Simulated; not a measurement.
# PbFeF3, PBE0: a self-consistent calculation at fixed positions

Program: an electronic-structure code (development build), plane waves with its own PAW datasets. The cell is a known structure type with other elements put in, at an estimated volume. It was generated, and needn't be a real material.

## Input

Lengths are in Å, energies in eV and positions fractional. Keys for the starting density, mixing and convergence are left out.

```yaml
crystal:
  lattice:
    - [4.12195714, 0.0, 0.0]
    - [0.0, 4.12195714, 0.0]
    - [0.0, 0.0, 4.12195714]
  atoms:
    - { symbol: Pb, position: [0.0, 0.0, 0.0], spin: 0.0 }
    - { symbol: Fe, position: [0.5, 0.5, 0.5], spin: 4.0 }
    - { symbol: F, position: [0.0, 0.5, 0.5], spin: 0.0 }
    - { symbol: F, position: [0.5, 0.0, 0.5], spin: 0.0 }
    - { symbol: F, position: [0.5, 0.5, 0.0], spin: 0.0 }
kpoints:
  mp_grid: { grid: [3, 3, 3], shift: [0, 0, 0] }
magnetization:
  spin_polarized: true
scf:
  occupations: { method: fermi_dirac }
hamiltonian:
  pseudopotentials: { kind: paw }
  xc: pbe0
basis:
  ecutwfc: 420
```

## Result

The hybrid ran on the mesh above. Its free energy and density were then corrected to a 5×5×5 mesh, by adding the change that a PBE run showed between the two meshes.

- Free energy: -18811.5908 eV per cell, -3762.3182 eV per atom (its zero depends on the PAW datasets)
- Valence electrons: 51
- Spin: collinear
- Total spin moment of the cell: about 3.5 μB

Electrons near each atom are the smooth valence density's integral over a sphere (radii in Å: Pb 1.40, Fe 1.40, F 0.96). The spheres may overlap, only waves up to 11 Å⁻¹ are summed, and the values aren't ionic charges. The spin moments are the program's own, from other spheres that don't overlap.

| Atom | Electrons | Spin moment, μB |
|---|---|---|
| Pb 1 | 11.78 | -0.17 |
| Fe 2 | 15.42 | 3.49 |
| F 3 | 6.75 | 0.04 |
| F 4 | 6.75 | 0.05 |
| F 5 | 6.75 | 0.05 |

Long-wave Fourier components of the smooth valence density, as its integral over the cell times exp(-iG·r), in electrons:

| h k l | d, Å | Re | Im |
|---|---|---|---|
| 0 0 1 | 4.122 | -9.54 | 0.00 |
| 0 1 0 | 4.122 | -9.54 | 0.00 |
| 1 0 0 | 4.122 | -9.50 | 0.00 |
| 0 1 1 | 2.915 | 13.0 | 0.00 |
| 0 1 -1 | 2.915 | 12.9 | 0.00 |
| 1 0 1 | 2.915 | 12.9 | 0.00 |
| 1 0 -1 | 2.915 | 12.9 | 0.00 |
| 1 1 0 | 2.915 | 12.9 | 0.00 |
| 1 -1 0 | 2.915 | 12.9 | 0.00 |
| 1 1 1 | 2.380 | 9.95 | 0.00 |
| 1 1 -1 | 2.380 | 10.1 | 0.00 |
| 1 -1 1 | 2.380 | 10.1 | 0.00 |
| 1 -1 -1 | 2.380 | 9.95 | 0.00 |
| 0 0 2 | 2.061 | 25.8 | 0.00 |

This state isn't known to be the ground state. A hybrid can settle in a wrong state on a partly filled d or f shell, so these values are doubtful.
